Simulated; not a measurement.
# Sn2Cd2Ca2, a composed functional: a self-consistent calculation at fixed positions

Program: an electronic-structure code (development build), plane waves with its own PAW datasets. The cell is a known structure type with other elements put in, then strained and with its atoms displaced. It was generated, and needn't be a real material.

## Input

Lengths are in Å, energies in eV and positions fractional. Keys for the starting density, mixing and convergence are left out.

```yaml
crystal:
  lattice:
    - [4.702738, -0.025239, 0.017185]
    - [-0.025239, 4.763226, 0.014391]
    - [0.028741, 0.024066, 7.802954]
  atoms:
    - { symbol: Sn, position: [0.257844, 0.269455, 0.729267] }
    - { symbol: Sn, position: [0.755698, 0.788897, 0.288211] }
    - { symbol: Cd, position: [0.729585, 0.267033, 0.495691] }
    - { symbol: Cd, position: [0.26197, 0.782444, 0.509719] }
    - { symbol: Ca, position: [0.244078, 0.218261, 0.174541] }
    - { symbol: Ca, position: [0.791449, 0.723824, 0.840204] }
kpoints:
  mp_grid: { grid: [4, 4, 3], shift: [0.5, 0.0, 0.5] }
magnetization:
  spin_polarized: false
scf:
  occupations: { method: fermi_dirac }
  lower_state_search: "off"
hamiltonian:
  pseudopotentials: { kind: paw }
  xc: { exchange: r2scan, correlation: pbe }
basis:
  ecutwfc: 500
```

## Result

- Free energy: -32258.3424 eV per cell, -5376.3904 eV per atom (its zero depends on the PAW datasets)
- Energy extrapolated to zero smearing: -32258.3247 eV per cell
- Valence electrons: 88
- k-points at the start of the run: 24
- Spin: not polarised

Electrons near each atom are the smooth valence density's integral over a sphere (radii in Å: Sn 1.40, Cd 1.40, Ca 1.40). The spheres may overlap, only waves up to 11 Å⁻¹ are summed, and the values aren't ionic charges.

| Atom | Electrons |
|---|---|
| Sn 1 | 12.31 |
| Sn 2 | 12.34 |
| Cd 3 | 18.78 |
| Cd 4 | 18.77 |
| Ca 5 | 8.31 |
| Ca 6 | 8.30 |

Long-wave Fourier components of the smooth valence density, as the integral over the cell of the density times exp(-iG·r), in electrons:

| h k l | d, Å | Re | Im |
|---|---|---|---|
| 0 0 1 | 7.803 | -33.2 | 0.49 |
| 0 1 0 | 4.763 | 3.21 | -0.46 |
| 1 0 0 | 4.702 | -1.34 | -0.33 |
| 0 1 1 | 4.077 | 4.84 | -5.85 |
| 0 1 -1 | 4.054 | -8.64 | 5.39 |
| 1 0 1 | 4.041 | 14.0 | -0.20 |
| 1 0 -1 | 4.014 | -5.53 | -1.00 |
| 0 0 2 | 3.901 | 5.61 | 1.63 |
| 1 -1 0 | 3.364 | 0.80 | -6.19 |
| 1 1 0 | 3.329 | -0.91 | -0.50 |
| 1 -1 1 | 3.091 | 31.6 | 2.04 |
| 1 -1 -1 | 3.088 | 27.1 | 3.63 |
| 1 1 1 | 3.072 | -30.0 | 2.67 |
| 1 1 -1 | 3.051 | -28.8 | 2.24 |

This state isn't known to be the ground state.
